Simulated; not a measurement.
# Cu24Sb8O8, r2SCAN: a self-consistent calculation at fixed positions

Program: an electronic-structure code (development build), plane waves with its own PAW datasets. The cell is a slab in vacuum. It was generated, and needn't be a real material.

## Input

Lengths are in Å, energies in eV and positions fractional. Keys for the starting density, mixing and convergence are left out.

```yaml
crystal:
  lattice:
    - [4.043821, 0.0, 0.0]
    - [-0.034969, -4.029979, 0.0]
    - [0.0, 0.0, 45.67641]
  atoms:
    - { symbol: Cu, position: [0.540119, 0.007667, 0.067982] }
    - { symbol: Cu, position: [0.537866, 0.01037, 0.159046] }
    - { symbol: Cu, position: [0.592116, 0.019291, 0.251812] }
    - { symbol: Cu, position: [0.606941, 0.024245, 0.341303] }
    - { symbol: Cu, position: [0.653124, 0.026203, 0.432107] }
    - { symbol: Cu, position: [0.68727, 0.033989, 0.523599] }
    - { symbol: Cu, position: [0.733201, 0.050423, 0.614911] }
    - { symbol: Cu, position: [0.759753, 0.036988, 0.70382] }
    - { symbol: Cu, position: [0.005686, 0.996323, 0.022458] }
    - { symbol: Cu, position: [0.039469, 0.000896, 0.113271] }
    - { symbol: Cu, position: [0.080694, 0.012992, 0.205226] }
    - { symbol: Cu, position: [0.112293, 0.009691, 0.294459] }
    - { symbol: Cu, position: [0.130524, 0.027949, 0.386644] }
    - { symbol: Cu, position: [0.169633, 0.03768, 0.477479] }
    - { symbol: Cu, position: [0.196683, 0.039398, 0.567611] }
    - { symbol: Cu, position: [0.240068, 0.033789, 0.659188] }
    - { symbol: Cu, position: [0.017372, 0.485946, 0.069238] }
    - { symbol: Cu, position: [0.053024, 0.517027, 0.15869] }
    - { symbol: Cu, position: [0.087205, 0.52158, 0.249593] }
    - { symbol: Cu, position: [0.114785, 0.513919, 0.339644] }
    - { symbol: Cu, position: [0.155529, 0.51949, 0.433001] }
    - { symbol: Cu, position: [0.185935, 0.542071, 0.522473] }
    - { symbol: Cu, position: [0.235194, 0.534922, 0.614753] }
    - { symbol: Cu, position: [0.259071, 0.517991, 0.70517] }
    - { symbol: Sb, position: [0.508022, 0.487928, 0.022359] }
    - { symbol: Sb, position: [0.54606, 0.517391, 0.113628] }
    - { symbol: Sb, position: [0.575563, 0.509657, 0.204631] }
    - { symbol: Sb, position: [0.608434, 0.525618, 0.295496] }
    - { symbol: Sb, position: [0.644133, 0.526028, 0.387087] }
    - { symbol: Sb, position: [0.670298, 0.528159, 0.477496] }
    - { symbol: Sb, position: [0.684876, 0.53274, 0.568009] }
    - { symbol: Sb, position: [0.721527, 0.529721, 0.660142] }
    - { symbol: O, position: [0.025659, 0.005364, 0.067835] }
    - { symbol: O, position: [0.047193, 0.006769, 0.159105] }
    - { symbol: O, position: [0.091539, 0.021093, 0.25184] }
    - { symbol: O, position: [0.123827, 0.026768, 0.340431] }
    - { symbol: O, position: [0.163973, 0.03563, 0.432712] }
    - { symbol: O, position: [0.172145, 0.035961, 0.523747] }
    - { symbol: O, position: [0.211216, 0.030748, 0.613541] }
    - { symbol: O, position: [0.261553, 0.030508, 0.704884] }
kpoints:
  mp_grid: { grid: [5, 5, 1], shift: [0.5, 0.5, 0.0] }
magnetization:
  spin_polarized: false
scf:
  occupations: { method: fermi_dirac }
  lower_state_search: "off"
hamiltonian:
  pseudopotentials: { kind: paw }
  xc: r2scan
basis:
  ecutwfc: 500
```

## Result

- Free energy: -215669.3815 eV per cell, -5391.7345 eV per atom (its zero depends on the PAW datasets)
- Energy extrapolated to zero smearing: -215668.9769 eV per cell
- Valence electrons: 624
- k-points at the start of the run: 13
- Spin: not polarised

Electrons near each atom are the smooth valence density's integral over a sphere (radii in Å: Cu 1.40, Sb 1.40, O 0.95). The spheres may overlap, only waves up to 11 Å⁻¹ are summed, and the values aren't ionic charges.

| Atom | Electrons |
|---|---|
| Cu 1 | 18.61 |
| Cu 2 | 18.59 |
| Cu 3 | 18.60 |
| Cu 4 | 18.58 |
| Cu 5 | 18.59 |
| Cu 6 | 18.61 |
| Cu 7 | 18.60 |
| Cu 8 | 18.46 |
| Cu 9 | 18.30 |
| Cu 10 | 18.51 |
| Cu 11 | 18.46 |
| Cu 12 | 18.65 |
| Cu 13 | 18.47 |
| Cu 14 | 18.52 |
| Cu 15 | 18.57 |
| Cu 16 | 18.52 |
| Cu 17 | 18.63 |
| Cu 18 | 18.59 |
| Cu 19 | 18.59 |
| Cu 20 | 18.60 |
| Cu 21 | 18.61 |
| Cu 22 | 18.58 |
| Cu 23 | 18.59 |
| Cu 24 | 18.46 |
| Sb 25 | 12.98 |
| Sb 26 | 13.09 |
| Sb 27 | 13.09 |
| Sb 28 | 13.12 |
| Sb 29 | 13.09 |
| Sb 30 | 13.11 |
| Sb 31 | 13.11 |
| Sb 32 | 13.11 |
| O 33 | 5.75 |
| O 34 | 5.74 |
| O 35 | 5.77 |
| O 36 | 5.74 |
| O 37 | 5.75 |
| O 38 | 5.76 |
| O 39 | 5.74 |
| O 40 | 5.68 |

Long-wave Fourier components of the smooth valence density, as its integral over the cell times exp(-iG·r), in electrons:

| h k l | d, Å | Re | Im |
|---|---|---|---|
| 0 0 1 | 45.676 | -138 | -153 |
| 0 0 2 | 22.838 | 13.8 | -136 |
| 0 0 3 | 15.226 | 40.9 | -29.3 |
| 0 0 4 | 11.419 | -17.6 | -3.87 |
| 0 0 5 | 9.135 | -31.2 | -46.8 |
| 0 0 6 | 7.613 | 12.5 | -40.0 |
| 0 0 7 | 6.525 | 12.6 | -3.25 |
| 0 0 8 | 5.710 | -21.4 | -8.45 |
| 0 0 9 | 5.075 | -20.9 | -30.0 |
| 0 0 10 | 4.568 | -6.23 | -36.7 |
| 0 0 11 | 4.152 | 6.90 | 82.5 |
| 1 0 0 | 4.044 | 48.9 | -52.9 |
| 0 1 0 | 4.030 | 81.1 | -17.1 |
| 1 0 1 | 4.028 | -0.07 | 0.37 |

This state isn't known to be the ground state.
